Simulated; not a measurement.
# I2O6Li2, r2SCAN: a self-consistent calculation at fixed positions

Program: an electronic-structure code (development build), plane waves with its own PAW datasets. The cell is a crystal's, with a point defect. It was generated, and needn't be a real material. It carries a charge of +1 e.

## Input

Lengths are in Å, energies in eV and positions fractional. Keys for the starting density, mixing and convergence are left out.

```yaml
crystal:
  lattice:
    - [2.620588, 4.804652, 0.032935]
    - [-2.92726, 4.98171, -0.065001]
    - [0.092454, -0.017477, 5.263893]
  atoms:
    - { symbol: I, position: [0.345404, 0.324938, 0.245341] }
    - { symbol: O, position: [0.667541, 0.652969, 0.753252] }
    - { symbol: O, position: [0.35875, 0.693978, 0.995232] }
    - { symbol: I, position: [0.345754, 0.984065, 0.508585] }
    - { symbol: O, position: [0.993246, 0.322938, 0.971849] }
    - { symbol: O, position: [0.697768, 0.282202, 0.522581] }
    - { symbol: O, position: [0.63082, 0.018132, 0.034077] }
    - { symbol: O, position: [0.003809, 0.665223, 0.524619] }
    - { symbol: Li, position: [0.016153, 0.977657, 0.260381] }
    - { symbol: Li, position: [0.989953, 0.975495, 0.755991] }
kpoints:
  mp_grid: { grid: [4, 4, 4], shift: [0.0, 0.5, 0.0] }
magnetization:
  spin_polarized: true
scf:
  occupations: { method: fermi_dirac }
hamiltonian:
  pseudopotentials: { kind: paw }
  xc: r2scan
total_charge: 1
basis:
  ecutwfc: 500
```

## Result

- Free energy: -18862.1611 eV per cell, -1886.2161 eV per atom (its zero depends on the PAW datasets)
- Energy extrapolated to zero smearing: -18862.0977 eV per cell
- Valence electrons: 75
- k-points at the start of the run: 32
- Spin: collinear
- Total spin moment of the cell: about 1.4 μB

Electrons near each atom are the smooth valence density's integral over a sphere (radii in Å: I 1.40, O 0.95, Li 1.40). The spheres may overlap, only waves up to 11 Å⁻¹ are summed, and the values aren't ionic charges. The spin moments are the program's own, from other spheres that don't overlap.

| Atom | Electrons | Spin moment, μB |
|---|---|---|
| I 1 | 14.99 | 0.00 |
| O 2 | 5.13 | 1.11 |
| O 3 | 5.28 | -0.64 |
| I 4 | 15.15 | 0.02 |
| O 5 | 5.22 | -1.07 |
| O 6 | 5.33 | 0.78 |
| O 7 | 5.52 | 0.07 |
| O 8 | 5.29 | 1.03 |
| Li 9 | 3.10 | 0.00 |
| Li 10 | 3.08 | 0.00 |

Long-wave Fourier components of the smooth valence density, as the integral over the cell of the density times exp(-iG·r), in electrons:

| h k l | d, Å | Re | Im |
|---|---|---|---|
| 0 0 1 | 5.261 | -7.97 | -5.94 |
| 0 1 0 | 4.953 | 6.40 | -6.64 |
| 1 1 0 | 4.886 | -8.02 | -1.28 |
| 1 0 0 | 4.692 | -11.1 | -12.2 |
| 0 1 -1 | 3.669 | 6.09 | -1.98 |
| 1 1 -1 | 3.589 | -12.4 | -0.28 |
| 1 1 1 | 3.571 | 17.5 | 7.27 |
| 1 0 1 | 3.550 | -11.6 | 10.5 |
| 0 1 1 | 3.547 | -20.4 | 0.06 |
| 1 0 -1 | 3.455 | 13.9 | -0.90 |
| 1 2 0 | 2.888 | 5.93 | -3.79 |
| 1 -1 0 | 2.768 | -2.42 | -5.03 |
| 2 1 0 | 2.733 | 2.86 | 5.24 |
| 0 0 2 | 2.631 | 11.5 | -3.28 |

This state isn't known to be the ground state.
